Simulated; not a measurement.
# Sr2F2Cl2, r2SCAN: a self-consistent calculation at fixed positions

Program: an electronic-structure code (development build), plane waves with its own PAW datasets. The cell matches entry 9013892 of the Crystallography Open Database, at 1.036 times its volume per atom.

## Input

Lengths are in Å, energies in eV and positions fractional. Keys for the starting density, mixing and convergence are left out.

```yaml
crystal:
  lattice:
    - [4.175189, 0.0, 0.0]
    - [0.0, 4.175189, 0.0]
    - [0.0, 0.0, 7.041021]
  atoms:
    - { symbol: Sr, position: [0.25, 0.25, 0.2015] }
    - { symbol: Sr, position: [0.75, 0.75, 0.7985] }
    - { symbol: F, position: [0.75, 0.25, 0.0] }
    - { symbol: F, position: [0.25, 0.75, 0.0] }
    - { symbol: Cl, position: [0.25, 0.25, 0.6429] }
    - { symbol: Cl, position: [0.75, 0.75, 0.3571] }
kpoints:
  mp_grid: { grid: [4, 4, 3], shift: [0.0, 0.0, 0.5] }
magnetization:
  spin_polarized: false
scf:
  occupations: { method: methfessel_paxton, width: 0.2398 }
  lower_state_search: "off"
hamiltonian:
  pseudopotentials: { kind: paw }
  xc: r2scan
basis:
  ecutwfc: 500
```

## Result

- Free energy: -10912.6140 eV per cell, -1818.7690 eV per atom (its zero depends on the PAW datasets)
- Energy extrapolated to zero smearing: -10912.6140 eV per cell
- Valence electrons: 48
- k-points at the start of the run: 12
- Spin: not polarised

Electrons near each atom are the smooth valence density's integral over a sphere (radii in Å: Sr 1.40, F 0.96, Cl 1.28). The spheres may overlap, only waves up to 11 Å⁻¹ are summed, and the values aren't ionic charges.

| Atom | Electrons |
|---|---|
| Sr 1 | 7.97 |
| Sr 2 | 7.97 |
| F 3 | 6.75 |
| F 4 | 6.75 |
| Cl 5 | 6.26 |
| Cl 6 | 6.26 |

Long-wave Fourier components of the smooth valence density, as its integral over the cell times exp(-iG·r), in electrons:

| h k l | d, Å | Re | Im |
|---|---|---|---|
| 0 0 1 | 7.041 | 10.7 | 0.00 |
| 0 1 1 | 3.591 | -3.71 | 0.00 |
| 0 1 -1 | 3.591 | 3.71 | 0.00 |
| 1 0 1 | 3.591 | -3.71 | 0.00 |
| 1 0 -1 | 3.591 | 3.71 | 0.00 |
| 0 0 2 | 3.521 | 1.08 | 0.00 |
| 1 1 0 | 2.952 | -5.03 | 0.00 |
| 1 -1 0 | 2.952 | 5.03 | 0.00 |
| 1 1 1 | 2.723 | 11.8 | 0.00 |
| 1 1 -1 | 2.723 | 11.8 | 0.00 |
| 1 -1 1 | 2.723 | -11.8 | 0.00 |
| 1 -1 -1 | 2.723 | -11.8 | 0.00 |
| 0 1 2 | 2.691 | -10.4 | 0.00 |
| 0 1 -2 | 2.691 | 10.4 | 0.00 |

This state isn't known to be the ground state.
